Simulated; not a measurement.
# LiTi, PBE: a self-consistent calculation at fixed positions

Program: an electronic-structure code (development build), plane waves with its own PAW datasets. The cell is a known structure type with other elements put in, at an estimated volume. It was generated, and needn't be a real material.

## Input

Lengths are in Å, energies in eV and positions fractional. Keys for the starting density, mixing and convergence are left out.

```yaml
crystal:
  lattice:
    - [0.0, 2.368858, 2.368858]
    - [2.368858, 0.0, 2.368858]
    - [2.368858, 2.368858, 0.0]
  atoms:
    - { symbol: Li, position: [0.0, 0.0, 0.0] }
    - { symbol: Ti, position: [0.5, 0.5, 0.5] }
kpoints:
  mp_grid: { grid: [7, 7, 7], shift: [0.0, 0.0, 0.0] }
magnetization:
  spin_polarized: false
scf:
  occupations: { method: methfessel_paxton, width: 0.1972 }
  lower_state_search: "off"
hamiltonian:
  pseudopotentials: { kind: paw }
  xc: pbe
basis:
  ecutwfc: 420
```

## Result

- Free energy: -2702.0604 eV per cell, -1351.0302 eV per atom (its zero depends on the PAW datasets)
- Energy extrapolated to zero smearing: -2702.0599 eV per cell
- Valence electrons: 15
- k-points at the start of the run: 20
- Spin: not polarised

Electrons near each atom are the smooth valence density's integral over a sphere (radii in Å: Li 1.40, Ti 1.40). The spheres may overlap, only waves up to 11 Å⁻¹ are summed, and the values aren't ionic charges.

| Atom | Electrons |
|---|---|
| Li 1 | 3.60 |
| Ti 2 | 10.83 |

Long-wave Fourier components of the smooth valence density, as its integral over the cell times exp(-iG·r), in electrons:

| h k l | d, Å | Re | Im |
|---|---|---|---|
| 0 0 1 | 2.735 | -4.95 | 0.00 |
| 0 1 0 | 2.735 | -4.95 | 0.00 |
| 1 0 0 | 2.735 | -4.95 | 0.00 |
| 1 1 1 | 2.735 | -4.95 | 0.00 |
| 0 1 1 | 2.369 | 7.36 | 0.00 |
| 1 0 1 | 2.369 | 7.36 | 0.00 |
| 1 1 0 | 2.369 | 7.36 | 0.00 |
| 0 1 -1 | 1.675 | 5.12 | 0.00 |
| 1 0 -1 | 1.675 | 5.12 | 0.00 |
| 1 1 2 | 1.675 | 5.12 | 0.00 |
| 1 -1 0 | 1.675 | 5.12 | 0.00 |
| 1 2 1 | 1.675 | 5.12 | 0.00 |
| 2 1 1 | 1.675 | 5.12 | 0.00 |
| 0 1 2 | 1.429 | -1.55 | 0.00 |

This state isn't known to be the ground state.
